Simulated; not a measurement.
# Te6As4, PBE with spin-orbit coupling: a self-consistent calculation at fixed positions

Program: an electronic-structure code (development build), plane waves with its own PAW datasets. The cell is a crystal's, with a point defect. It was generated, and needn't be a real material.

## Input

Lengths are in Å, energies in eV and positions fractional. Keys for the starting density, mixing and convergence are left out.

```yaml
crystal:
  lattice:
    - [0.064795, 4.122441, 0.094268]
    - [6.973869, -1.945533, -0.103474]
    - [0.929688, -0.217158, -10.132491]
  atoms:
    - { symbol: Te, position: [0.632008, 0.232909, 0.572072] }
    - { symbol: As, position: [0.410147, 0.767872, 0.439005] }
    - { symbol: As, position: [0.142148, 0.402581, 0.83611] }
    - { symbol: As, position: [0.829574, 0.605074, 0.11505] }
    - { symbol: Te, position: [0.955251, 0.029164, 0.708575] }
    - { symbol: Te, position: [0.956702, 0.893904, 0.291622] }
    - { symbol: As, position: [0.883514, 0.587293, 0.643769] }
    - { symbol: Te, position: [0.17337, 0.457063, 0.330734] }
    - { symbol: Te, position: [0.347498, 0.766645, 0.936018] }
    - { symbol: Te, position: [0.645706, 0.251065, 0.021177] }
kpoints:
  mp_grid: { grid: [5, 3, 2], shift: [0.5, 0.5, 0.5] }
magnetization:
  noncollinear: true
  spin_orbit: true
scf:
  occupations: { method: cold, width: 0.0109 }
hamiltonian:
  pseudopotentials: { kind: paw_fr }
  xc: pbe
basis:
  ecutwfc: 420
```

## Result

- Free energy: -61318.9452 eV per cell, -6131.8945 eV per atom (its zero depends on the PAW datasets)
- Energy extrapolated to zero smearing: -61318.9452 eV per cell
- Valence electrons: 156
- k-points at the start of the run: 15
- Spin: spinor wavefunctions, with every site's spin moment under 0.01 μB

Electrons near each atom are the smooth valence density's integral over a sphere (radii in Å: Te 1.40, As 1.40). The spheres may overlap, only waves up to 11 Å⁻¹ are summed, and the values aren't ionic charges.

| Atom | Electrons |
|---|---|
| Te 1 | 14.15 |
| As 2 | 13.97 |
| As 3 | 13.79 |
| As 4 | 13.82 |
| Te 5 | 14.15 |
| Te 6 | 14.11 |
| As 7 | 13.84 |
| Te 8 | 14.08 |
| Te 9 | 14.00 |
| Te 10 | 14.03 |

Long-wave Fourier components of the smooth valence density, as its integral over the cell times exp(-iG·r), in electrons:

| h k l | d, Å | Re | Im |
|---|---|---|---|
| 0 0 1 | 10.117 | -3.85 | 6.02 |
| 0 1 0 | 6.968 | -17.9 | 9.48 |
| 0 1 1 | 6.029 | 9.84 | 0.44 |
| 0 1 -1 | 5.487 | -24.6 | -6.31 |
| 0 0 2 | 5.058 | 1.95 | 1.82 |
| 0 1 2 | 4.304 | -15.6 | -1.52 |
| 1 0 0 | 3.989 | 17.8 | 7.00 |
| 0 1 -2 | 3.911 | 7.55 | -2.67 |
| 1 -1 0 | 3.910 | -19.1 | 1.69 |
| 1 -1 -1 | 3.739 | 0.82 | 1.18 |
| 1 0 -1 | 3.731 | -0.87 | -3.20 |
| 1 0 1 | 3.691 | -4.02 | 3.38 |
| 1 -1 1 | 3.562 | -8.51 | -11.5 |
| 0 2 0 | 3.484 | -8.99 | 4.23 |

This state isn't known to be the ground state.
